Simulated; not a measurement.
# BiKS2, PBE with spin-orbit coupling: a self-consistent calculation at fixed positions

Program: an electronic-structure code (development build), plane waves with its own PAW datasets. The cell is a known structure type with other elements put in, at an estimated volume. It was generated, and needn't be a real material.

## Input

Lengths are in Å, energies in eV and positions fractional. Keys for the starting density, mixing and convergence are left out.

```yaml
crystal:
  lattice:
    - [4.157963, 0.0, 0.0]
    - [-2.078982, 3.600906, 0.0]
    - [-2.078982, 1.200299, 7.484708]
  atoms:
    - { symbol: Bi, position: [0.5, 0.5, 0.5] }
    - { symbol: K, position: [0.0, 0.0, 0.0] }
    - { symbol: S, position: [0.23852, 0.76148, 0.71556] }
    - { symbol: S, position: [0.76148, 0.23852, 0.28444] }
kpoints:
  mp_grid: { grid: [5, 5, 3], shift: [0.0, 0.0, 0.5] }
magnetization:
  noncollinear: true
  spin_orbit: true
scf:
  occupations: { method: fermi_dirac }
hamiltonian:
  pseudopotentials: { kind: paw_fr }
  xc: pbe
basis:
  ecutwfc: 420
```

## Result

- Free energy: -15783.2644 eV per cell, -3945.8161 eV per atom (its zero depends on the PAW datasets)
- Energy extrapolated to zero smearing: -15783.2637 eV per cell
- Valence electrons: 36
- k-points at the start of the run: 24
- Spin: spinor wavefunctions, with every site's spin moment under 0.01 μB

Electrons near each atom are the smooth valence density's integral over a sphere (radii in Å: Bi 1.40, K 1.40, S 1.32). The spheres may overlap, only waves up to 11 Å⁻¹ are summed, and the values aren't ionic charges.

| Atom | Electrons |
|---|---|
| Bi 1 | 12.61 |
| K 2 | 7.85 |
| S 3 | 5.23 |
| S 4 | 5.23 |

Long-wave Fourier components of the smooth valence density, as the integral over the cell of the density times exp(-iG·r), in electrons:

| h k l | d, Å | Re | Im |
|---|---|---|---|
| 0 0 1 | 7.485 | -7.56 | 0.00 |
| 0 0 2 | 3.742 | 8.90 | 0.00 |
| 0 1 0 | 3.555 | -2.89 | 0.00 |
| 1 0 0 | 3.555 | -2.89 | 0.00 |
| 1 -1 -1 | 3.555 | -2.89 | 0.00 |
| 1 -1 0 | 3.429 | 8.09 | 0.00 |
| 0 1 1 | 3.429 | 8.09 | 0.00 |
| 1 0 -1 | 3.429 | 8.09 | 0.00 |
| 0 1 -1 | 3.031 | 18.2 | 0.00 |
| 1 0 1 | 3.031 | 18.2 | 0.00 |
| 1 -1 -2 | 3.031 | 18.2 | 0.00 |
| 0 1 2 | 2.809 | -0.94 | 0.00 |
| 1 0 -2 | 2.809 | -0.94 | 0.00 |
| 1 -1 1 | 2.809 | -0.94 | 0.00 |

This state isn't known to be the ground state.
